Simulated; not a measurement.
# In2Ag2Se4, PBE: a self-consistent calculation at fixed positions

Program: an electronic-structure code (development build), plane waves with its own PAW datasets. The cell matches entry 1542210 of the Crystallography Open Database, at 1.033 times its volume per atom.

## Input

Lengths are in Å, energies in eV and positions fractional. Keys for the starting density, mixing and convergence are left out.

```yaml
crystal:
  lattice:
    - [-3.07831318, 3.07831318, 5.89883658]
    - [3.07831318, -3.07831318, 5.89883658]
    - [3.07831318, 3.07831318, -5.89883658]
  atoms:
    - { symbol: In, position: [0.5, 0.5, 0.0] }
    - { symbol: In, position: [0.25, 0.75, 0.5] }
    - { symbol: Ag, position: [0.0, 0.0, 0.0] }
    - { symbol: Ag, position: [0.75, 0.25, 0.5] }
    - { symbol: Se, position: [0.375, 0.375, 0.5] }
    - { symbol: Se, position: [0.625, 0.125, 0.0] }
    - { symbol: Se, position: [0.875, 0.875, 0.5] }
    - { symbol: Se, position: [0.125, 0.625, 0.0] }
kpoints:
  mp_grid: { grid: [4, 4, 4], shift: [0.0, 0.0, 0.0] }
magnetization:
  spin_polarized: false
scf:
  occupations: { method: fermi_dirac }
  lower_state_search: "off"
hamiltonian:
  pseudopotentials: { kind: paw }
  xc: pbe
basis:
  ecutwfc: 420
```

## Result

- Free energy: -48256.4575 eV per cell, -6032.0572 eV per atom (its zero depends on the PAW datasets)
- Energy extrapolated to zero smearing: -48256.4511 eV per cell
- Valence electrons: 128
- k-points at the start of the run: 13
- Spin: not polarised

Electrons near each atom are the smooth valence density's integral over a sphere (radii in Å: In 1.40, Ag 1.40, Se 1.40). The spheres may overlap, only waves up to 11 Å⁻¹ are summed, and the values aren't ionic charges.

| Atom | Electrons |
|---|---|
| In 1 | 11.47 |
| In 2 | 11.47 |
| Ag 3 | 18.09 |
| Ag 4 | 18.09 |
| Se 5 | 15.07 |
| Se 6 | 15.07 |
| Se 7 | 15.07 |
| Se 8 | 15.07 |

Long-wave Fourier components of the smooth valence density, as its integral over the cell times exp(-iG·r), in electrons:

| h k l | d, Å | Re | Im |
|---|---|---|---|
| 0 1 0 | 5.458 | 5.98 | -5.98 |
| 0 1 -1 | 5.458 | 5.98 | 5.98 |
| 1 0 0 | 5.458 | 5.98 | 5.98 |
| 1 0 -1 | 5.458 | 5.98 | -5.98 |
| 0 2 -1 | 3.503 | 44.8 | -47.7 |
| 1 1 0 | 3.503 | 44.8 | 47.7 |
| 1 1 -2 | 3.503 | 44.8 | 47.7 |
| 2 0 -1 | 3.503 | 44.8 | -47.7 |
| 1 2 -2 | 3.314 | 5.44 | -5.44 |
| 1 2 -1 | 3.314 | 5.44 | 5.44 |
| 2 1 -2 | 3.314 | 5.44 | 5.44 |
| 2 1 -1 | 3.314 | 5.44 | -5.44 |
| 1 -1 1 | 3.078 | -3.11 | 0.00 |
| 1 -1 -1 | 3.078 | -3.11 | 0.00 |

This state isn't known to be the ground state.
